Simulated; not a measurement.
# C2Te8Rb2, a composed functional: a self-consistent calculation at fixed positions

Program: an electronic-structure code (development build), plane waves with its own PAW datasets. The cell is a known structure type with other elements put in, then strained and with its atoms displaced. It was generated, and needn't be a real material.

## Input

Lengths are in Å, energies in eV and positions fractional. Keys for the starting density, mixing and convergence are left out.

```yaml
crystal:
  lattice:
    - [6.785736, 0.018892, 0.014197]
    - [0.018892, 6.674103, -0.018003]
    - [0.01945, -0.024663, 9.25701]
  atoms:
    - { symbol: C, position: [0.192026, 0.279612, 0.493379] }
    - { symbol: C, position: [0.709896, 0.758054, 0.499883] }
    - { symbol: Te, position: [0.61039, 0.076438, 0.309172] }
    - { symbol: Te, position: [0.437628, 0.537658, 0.304142] }
    - { symbol: Te, position: [0.911195, 0.350125, 0.313275] }
    - { symbol: Te, position: [0.127474, 0.889597, 0.303753] }
    - { symbol: Te, position: [0.621817, 0.410841, 0.669503] }
    - { symbol: Te, position: [0.409027, 0.921271, 0.687934] }
    - { symbol: Te, position: [0.894493, 0.087649, 0.714624] }
    - { symbol: Te, position: [0.057861, 0.608588, 0.704233] }
    - { symbol: Rb, position: [0.308466, 0.255959, 0.956302] }
    - { symbol: Rb, position: [0.701999, 0.725616, 0.005463] }
kpoints:
  mp_grid: { grid: [3, 3, 2], shift: [0.0, 0.0, 0.5] }
magnetization:
  spin_polarized: false
scf:
  occupations: { method: methfessel_paxton, width: 0.1335 }
  lower_state_search: "off"
hamiltonian:
  pseudopotentials: { kind: paw }
  xc: { exchange: r2scan, correlation: pbe }
basis:
  ecutwfc: 500
```

## Result

- Free energy: -63003.7157 eV per cell, -5250.3096 eV per atom (its zero depends on the PAW datasets)
- Energy extrapolated to zero smearing: -63003.7144 eV per cell
- Valence electrons: 154
- k-points at the start of the run: 9
- Spin: not polarised

Electrons near each atom are the smooth valence density's integral over a sphere (radii in Å: C 1.06, Te 1.40, Rb 1.40). The spheres may overlap, only waves up to 11 Å⁻¹ are summed, and the values aren't ionic charges.

| Atom | Electrons |
|---|---|
| C 1 | 2.93 |
| C 2 | 2.91 |
| Te 3 | 13.97 |
| Te 4 | 13.90 |
| Te 5 | 13.96 |
| Te 6 | 13.89 |
| Te 7 | 13.96 |
| Te 8 | 13.90 |
| Te 9 | 13.93 |
| Te 10 | 13.89 |
| Rb 11 | 7.48 |
| Rb 12 | 7.47 |

Long-wave Fourier components of the smooth valence density, as its integral over the cell times exp(-iG·r), in electrons:

| h k l | d, Å | Re | Im |
|---|---|---|---|
| 0 0 1 | 9.257 | -33.4 | 1.70 |
| 1 0 0 | 6.786 | -4.27 | 6.98 |
| 0 1 0 | 6.674 | 1.09 | -4.81 |
| 1 0 1 | 5.484 | -3.72 | 1.86 |
| 1 0 -1 | 5.462 | 1.23 | -7.52 |
| 0 1 -1 | 5.428 | 3.86 | 2.04 |
| 0 1 1 | 5.400 | -3.30 | 3.60 |
| 1 1 0 | 4.772 | 14.1 | -3.04 |
| 1 -1 0 | 4.745 | -12.0 | -1.76 |
| 0 0 2 | 4.628 | -56.7 | 4.52 |
| 1 1 -1 | 4.243 | -14.5 | 10.7 |
| 1 1 1 | 4.240 | -15.1 | -4.65 |
| 1 -1 1 | 4.234 | 22.1 | -2.71 |
| 1 -1 -1 | 4.211 | 10.1 | 3.32 |

This state isn't known to be the ground state.
